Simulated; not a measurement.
# CsCl, PBE: a self-consistent calculation at fixed positions

Program: an electronic-structure code (development build), plane waves with its own PAW datasets. The cell is strained, with displaced atoms. It was generated, and needn't be a real material.

## Input

Lengths are in Å, energies in eV and positions fractional. Keys for the starting density, mixing and convergence are left out.

```yaml
crystal:
  lattice:
    - [4.268626, -0.022119, -0.041794]
    - [-0.022119, 4.243576, 0.015209]
    - [-0.041794, 0.015209, 4.193949]
  atoms:
    - { symbol: Cs, position: [0.968832, 0.019698, 0.039959] }
    - { symbol: Cl, position: [0.45994, 0.507533, 0.465749] }
kpoints:
  mp_grid: { grid: [4, 4, 4], shift: [0.5, 0.5, 0.5] }
magnetization:
  spin_polarized: false
scf:
  occupations: { method: fermi_dirac }
  lower_state_search: "off"
hamiltonian:
  pseudopotentials: { kind: paw }
  xc: pbe
basis:
  ecutwfc: 420
```

## Result

- Free energy: -6754.1054 eV per cell, -3377.0527 eV per atom (its zero depends on the PAW datasets)
- Energy extrapolated to zero smearing: -6754.1054 eV per cell
- Valence electrons: 16
- k-points at the start of the run: 32
- Spin: not polarised

Electrons near each atom are the smooth valence density's integral over a sphere (radii in Å: Cs 1.40, Cl 1.28). The spheres may overlap, only waves up to 11 Å⁻¹ are summed, and the values aren't ionic charges.

| Atom | Electrons |
|---|---|
| Cs 1 | 6.69 |
| Cl 2 | 6.20 |

Long-wave Fourier components of the smooth valence density, as its integral over the cell times exp(-iG·r), in electrons:

| h k l | d, Å | Re | Im |
|---|---|---|---|
| 1 0 0 | 4.268 | -0.10 | -0.31 |
| 0 1 0 | 4.243 | -0.21 | -0.37 |
| 0 0 1 | 4.193 | -0.22 | -2.32 |
| 1 -1 0 | 3.025 | 6.33 | 2.02 |
| 1 0 -1 | 3.021 | 6.33 | 1.44 |
| 1 1 0 | 2.994 | 6.44 | 0.94 |
| 0 1 1 | 2.993 | 6.27 | -0.49 |
| 0 1 -1 | 2.972 | 6.30 | -0.54 |
| 1 0 1 | 2.962 | 6.02 | 1.42 |
| 1 -1 -1 | 2.475 | -0.91 | 0.79 |
| 1 1 -1 | 2.447 | -0.73 | 0.59 |
| 1 -1 1 | 2.431 | -0.33 | -1.05 |
| 1 1 1 | 2.426 | -0.46 | -1.27 |
| 2 0 0 | 2.134 | 2.33 | 1.17 |

This state isn't known to be the ground state.
